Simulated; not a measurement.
# Th2Br8, PBE: a self-consistent calculation at fixed positions

Program: an electronic-structure code (development build), plane waves with its own PAW datasets. The cell is strained, with displaced atoms. It was generated, and needn't be a real material.

## Input

Lengths are in Å, energies in eV and positions fractional. Keys for the starting density, mixing and convergence are left out.

```yaml
crystal:
  lattice:
    - [-4.447479, 4.526283, 3.92525]
    - [4.530126, -4.5339, 4.026486]
    - [4.474717, 4.561138, -3.933792]
  atoms:
    - { symbol: Th, position: [0.077153, 0.853452, 0.217274] }
    - { symbol: Th, position: [0.911295, 0.141855, 0.749694] }
    - { symbol: Br, position: [0.402596, 0.805427, 0.562011] }
    - { symbol: Br, position: [0.786054, 0.727209, 0.417468] }
    - { symbol: Br, position: [0.71536, 0.800327, 0.914072] }
    - { symbol: Br, position: [0.810217, 0.386102, 0.067583] }
    - { symbol: Br, position: [0.636893, 0.182889, 0.43462] }
    - { symbol: Br, position: [0.182875, 0.608599, 0.906068] }
    - { symbol: Br, position: [0.244607, 0.194338, 0.02689] }
    - { symbol: Br, position: [0.208215, 0.266085, 0.584047] }
kpoints:
  mp_grid: { grid: [3, 3, 3], shift: [0.5, 0.5, 0.0] }
magnetization:
  spin_polarized: false
scf:
  occupations: { method: fermi_dirac }
  lower_state_search: "off"
hamiltonian:
  pseudopotentials: { kind: paw }
  xc: pbe
basis:
  ecutwfc: 420
```

## Result

- Free energy: -48748.6661 eV per cell, -4874.8666 eV per atom (its zero depends on the PAW datasets)
- Energy extrapolated to zero smearing: -48748.6661 eV per cell
- Valence electrons: 80
- k-points at the start of the run: 14
- Spin: not polarised

Electrons near each atom are the smooth valence density's integral over a sphere (radii in Å: Th 1.40, Br 1.40). The spheres may overlap, only waves up to 11 Å⁻¹ are summed, and the values aren't ionic charges.

| Atom | Electrons |
|---|---|
| Th 1 | 8.40 |
| Th 2 | 8.60 |
| Br 3 | 6.09 |
| Br 4 | 6.13 |
| Br 5 | 6.13 |
| Br 6 | 6.13 |
| Br 7 | 6.11 |
| Br 8 | 6.15 |
| Br 9 | 6.22 |
| Br 10 | 6.16 |

Long-wave Fourier components of the smooth valence density, as its integral over the cell times exp(-iG·r), in electrons:

| h k l | d, Å | Re | Im |
|---|---|---|---|
| 0 0 1 | 6.415 | 1.71 | 3.05 |
| 1 -1 0 | 6.377 | 3.04 | 2.88 |
| 0 1 0 | 6.022 | 8.43 | 0.19 |
| 0 1 -1 | 5.989 | -13.5 | -0.04 |
| 1 0 0 | 5.978 | 12.5 | 1.69 |
| 1 0 -1 | 5.899 | 8.40 | -1.64 |
| 1 -1 1 | 4.544 | -19.1 | -1.37 |
| 1 -1 -1 | 4.502 | 20.9 | -3.07 |
| 1 1 -1 | 3.975 | -3.41 | 1.00 |
| 1 0 1 | 3.631 | 8.16 | -1.68 |
| 0 1 1 | 3.630 | 0.38 | 0.22 |
| 1 -2 1 | 3.623 | 0.35 | 1.98 |
| 1 -2 0 | 3.619 | 2.44 | 0.45 |
| 0 1 -2 | 3.609 | 2.39 | -0.71 |

This state isn't known to be the ground state.
